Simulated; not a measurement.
# SmNb6Mn6, LDA: a self-consistent calculation at fixed positions

Program: an electronic-structure code (development build), plane waves with its own PAW datasets. The cell is a known structure type with other elements put in, at an estimated volume. It was generated, and needn't be a real material.

## Input

Lengths are in Å, energies in eV and positions fractional. Keys for the starting density, mixing and convergence are left out.

```yaml
crystal:
  lattice:
    - [2.61883012, 4.53594453, 0.0]
    - [-2.61883012, 4.53594453, 0.0]
    - [0.0, 0.0, 8.65410079]
  atoms:
    - { symbol: Sm, position: [0.0, 0.0, 0.5] }
    - { symbol: Nb, position: [0.5, 0.5, 0.25074] }
    - { symbol: Nb, position: [0.5, 0.0, 0.25074] }
    - { symbol: Nb, position: [0.0, 0.5, 0.25074] }
    - { symbol: Nb, position: [0.0, 0.5, 0.74926] }
    - { symbol: Nb, position: [0.5, 0.0, 0.74926] }
    - { symbol: Nb, position: [0.5, 0.5, 0.74926] }
    - { symbol: Mn, position: [0.0, 0.0, 0.17046] }
    - { symbol: Mn, position: [0.0, 0.0, 0.82954] }
    - { symbol: Mn, position: [0.6667, 0.6666, 0.0] }
    - { symbol: Mn, position: [0.3334, 0.3333, 0.0] }
    - { symbol: Mn, position: [0.6667, 0.6666, 0.5] }
    - { symbol: Mn, position: [0.3334, 0.3333, 0.5] }
kpoints:
  mp_grid: { grid: [4, 4, 2], shift: [0.0, 0.0, 0.0] }
magnetization:
  spin_polarized: false
scf:
  occupations: { method: fermi_dirac, width: 0.0641 }
  lower_state_search: "off"
hamiltonian:
  pseudopotentials: { kind: paw }
  xc: lda
basis:
  ecutwfc: 420
```

## Result

- Free energy: -57739.4423 eV per cell, -4441.4956 eV per atom (its zero depends on the PAW datasets)
- Energy extrapolated to zero smearing: -57739.1613 eV per cell
- Valence electrons: 184
- k-points at the start of the run: 14
- Spin: not polarised

Electrons near each atom are the smooth valence density's integral over a sphere (radii in Å: Sm 1.40, Nb 1.40, Mn 1.40). The spheres may overlap, only waves up to 11 Å⁻¹ are summed, and the values aren't ionic charges.

| Atom | Electrons |
|---|---|
| Sm 1 | 13.88 |
| Nb 2 | 11.88 |
| Nb 3 | 11.88 |
| Nb 4 | 11.88 |
| Nb 5 | 11.88 |
| Nb 6 | 11.88 |
| Nb 7 | 11.88 |
| Mn 8 | 14.59 |
| Mn 9 | 14.59 |
| Mn 10 | 14.63 |
| Mn 11 | 14.63 |
| Mn 12 | 14.86 |
| Mn 13 | 14.86 |

Long-wave Fourier components of the smooth valence density, as its integral over the cell times exp(-iG·r), in electrons:

| h k l | d, Å | Re | Im |
|---|---|---|---|
| 0 0 1 | 8.654 | -1.34 | 0.00 |
| 0 1 0 | 4.536 | -7.32 | -0.01 |
| 1 0 0 | 4.536 | -7.32 | 0.01 |
| 1 1 0 | 4.536 | -7.30 | 0.00 |
| 0 0 2 | 4.327 | -8.23 | 0.00 |
| 0 1 1 | 4.018 | 0.62 | 0.00 |
| 0 1 -1 | 4.018 | 0.62 | 0.00 |
| 1 0 1 | 4.018 | 0.62 | 0.00 |
| 1 0 -1 | 4.018 | 0.62 | 0.00 |
| 1 1 1 | 4.018 | 0.62 | 0.00 |
| 1 1 -1 | 4.018 | 0.62 | 0.00 |
| 0 1 2 | 3.131 | -9.73 | -0.01 |
| 0 1 -2 | 3.131 | -9.73 | -0.01 |
| 1 0 2 | 3.131 | -9.73 | 0.01 |

This state isn't known to be the ground state.
